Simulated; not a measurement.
# Lu4Mn4Rh4, PBE: a self-consistent calculation at fixed positions

Program: an electronic-structure code (development build), plane waves with its own PAW datasets. The cell is a known structure type with other elements put in, at an estimated volume. It was generated, and needn't be a real material.

## Input

Lengths are in Å, energies in eV and positions fractional. Keys for the starting density, mixing and convergence are left out.

```yaml
crystal:
  lattice:
    - [6.451161, 0.0, 0.0]
    - [0.0, 3.860791, 0.0]
    - [0.0, 0.0, 7.926807]
  atoms:
    - { symbol: Lu, position: [0.03837, 0.25, 0.82488] }
    - { symbol: Lu, position: [0.46163, 0.75, 0.32488] }
    - { symbol: Lu, position: [0.53837, 0.25, 0.67512] }
    - { symbol: Lu, position: [0.96163, 0.75, 0.17512] }
    - { symbol: Mn, position: [0.14215, 0.25, 0.44103] }
    - { symbol: Mn, position: [0.35785, 0.75, 0.94103] }
    - { symbol: Mn, position: [0.64215, 0.25, 0.05897] }
    - { symbol: Mn, position: [0.85785, 0.75, 0.55897] }
    - { symbol: Rh, position: [0.74589, 0.25, 0.36541] }
    - { symbol: Rh, position: [0.75411, 0.75, 0.86541] }
    - { symbol: Rh, position: [0.24589, 0.25, 0.13459] }
    - { symbol: Rh, position: [0.25411, 0.75, 0.63459] }
kpoints:
  mp_grid: { grid: [3, 5, 3], shift: [0.0, 0.5, 0.0] }
magnetization:
  spin_polarized: false
scf:
  occupations: { method: gaussian, width: 0.0101 }
  lower_state_search: "off"
hamiltonian:
  pseudopotentials: { kind: paw }
  xc: pbe
basis:
  ecutwfc: 420
```

## Result

- Free energy: -100137.3938 eV per cell, -8344.7828 eV per atom (its zero depends on the PAW datasets)
- Energy extrapolated to zero smearing: -100137.3930 eV per cell
- Valence electrons: 228
- k-points at the start of the run: 12
- Spin: not polarised

Electrons near each atom are the smooth valence density's integral over a sphere (radii in Å: Lu 1.40, Mn 1.40, Rh 1.40). The spheres may overlap, only waves up to 11 Å⁻¹ are summed, and the values aren't ionic charges.

| Atom | Electrons |
|---|---|
| Lu 1 | 23.15 |
| Lu 2 | 23.15 |
| Lu 3 | 23.15 |
| Lu 4 | 23.15 |
| Mn 5 | 14.61 |
| Mn 6 | 14.61 |
| Mn 7 | 14.61 |
| Mn 8 | 14.61 |
| Rh 9 | 16.55 |
| Rh 10 | 16.55 |
| Rh 11 | 16.55 |
| Rh 12 | 16.55 |

Long-wave Fourier components of the smooth valence density, as its integral over the cell times exp(-iG·r), in electrons:

| h k l | d, Å | Re | Im |
|---|---|---|---|
| 1 0 1 | 5.004 | 8.31 | 0.00 |
| 1 0 -1 | 5.004 | 8.31 | 0.00 |
| 0 0 2 | 3.963 | -17.3 | 0.00 |
| 0 1 1 | 3.471 | 14.1 | 0.00 |
| 0 1 -1 | 3.471 | -14.1 | 0.00 |
| 1 0 2 | 3.377 | -8.92 | 0.00 |
| 1 0 -2 | 3.377 | 8.92 | 0.00 |
| 2 0 0 | 3.226 | 8.86 | 0.00 |
| 1 1 1 | 3.057 | -5.83 | 0.00 |
| 1 1 -1 | 3.057 | -5.83 | 0.00 |
| 1 -1 1 | 3.057 | 5.83 | 0.00 |
| 1 -1 -1 | 3.057 | 5.83 | 0.00 |
| 2 0 1 | 2.988 | 12.0 | 0.00 |
| 2 0 -1 | 2.988 | -12.0 | 0.00 |

This state isn't known to be the ground state.
